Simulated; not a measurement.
# Te2OsSc6, PBE: a self-consistent calculation at fixed positions

Program: an electronic-structure code (development build), plane waves with its own PAW datasets. The cell is disordered. It was generated, and needn't be a real material.

## Input

Lengths are in Å, energies in eV and positions fractional. Keys for the starting density, mixing and convergence are left out.

```yaml
crystal:
  lattice:
    - [4.89309, -0.262843, 0.320521]
    - [1.36103, 6.261481, 0.716097]
    - [0.074808, 0.719275, 6.491906]
  atoms:
    - { symbol: Te, position: [0.437708, 0.197934, 0.161895] }
    - { symbol: Te, position: [0.977121, 0.112734, 0.480648] }
    - { symbol: Os, position: [0.426234, 0.728981, 0.223383] }
    - { symbol: Sc, position: [0.599943, 0.015815, 0.809909] }
    - { symbol: Sc, position: [0.896922, 0.892184, 0.186017] }
    - { symbol: Sc, position: [0.353009, 0.37133, 0.51122] }
    - { symbol: Sc, position: [0.889393, 0.671184, 0.621785] }
    - { symbol: Sc, position: [0.386907, 0.580282, 0.864025] }
    - { symbol: Sc, position: [0.92173, 0.348454, 0.017647] }
kpoints:
  mp_grid: { grid: [4, 3, 3], shift: [0.5, 0.0, 0.0] }
magnetization:
  spin_polarized: false
scf:
  occupations: { method: gaussian, width: 0.1181 }
  lower_state_search: "off"
hamiltonian:
  pseudopotentials: { kind: paw }
  xc: pbe
basis:
  ecutwfc: 420
```

## Result

- Free energy: -38157.1094 eV per cell, -4239.6788 eV per atom (its zero depends on the PAW datasets)
- Energy extrapolated to zero smearing: -38157.0674 eV per cell
- Valence electrons: 114
- k-points at the start of the run: 18
- Spin: not polarised

Electrons near each atom are the smooth valence density's integral over a sphere (radii in Å: Te 1.40, Os 1.40, Sc 1.40). The spheres may overlap, only waves up to 11 Å⁻¹ are summed, and the values aren't ionic charges.

| Atom | Electrons |
|---|---|
| Te 1 | 14.48 |
| Te 2 | 14.35 |
| Os 3 | 14.74 |
| Sc 4 | 9.70 |
| Sc 5 | 9.92 |
| Sc 6 | 9.81 |
| Sc 7 | 9.68 |
| Sc 8 | 9.77 |
| Sc 9 | 9.73 |

Long-wave Fourier components of the smooth valence density, as its integral over the cell times exp(-iG·r), in electrons:

| h k l | d, Å | Re | Im |
|---|---|---|---|
| 0 0 1 | 6.368 | 2.44 | -14.0 |
| 0 1 0 | 6.215 | 5.06 | -4.90 |
| 0 1 1 | 5.009 | -4.64 | -7.42 |
| 1 0 0 | 4.840 | -8.26 | -1.38 |
| 1 1 0 | 4.141 | 3.05 | 10.4 |
| 0 1 -1 | 4.041 | -1.27 | 11.0 |
| 1 0 1 | 3.921 | -22.4 | 6.61 |
| 1 0 -1 | 3.789 | -7.62 | -3.14 |
| 1 1 1 | 3.780 | -8.45 | -9.61 |
| 1 -1 0 | 3.561 | 10.1 | 14.7 |
| 1 -1 -1 | 3.243 | -16.6 | 7.02 |
| 1 1 -1 | 3.228 | 1.20 | 4.43 |
| 0 0 2 | 3.184 | -0.92 | -12.2 |
| 0 1 2 | 3.114 | -8.12 | -24.2 |

This state isn't known to be the ground state.
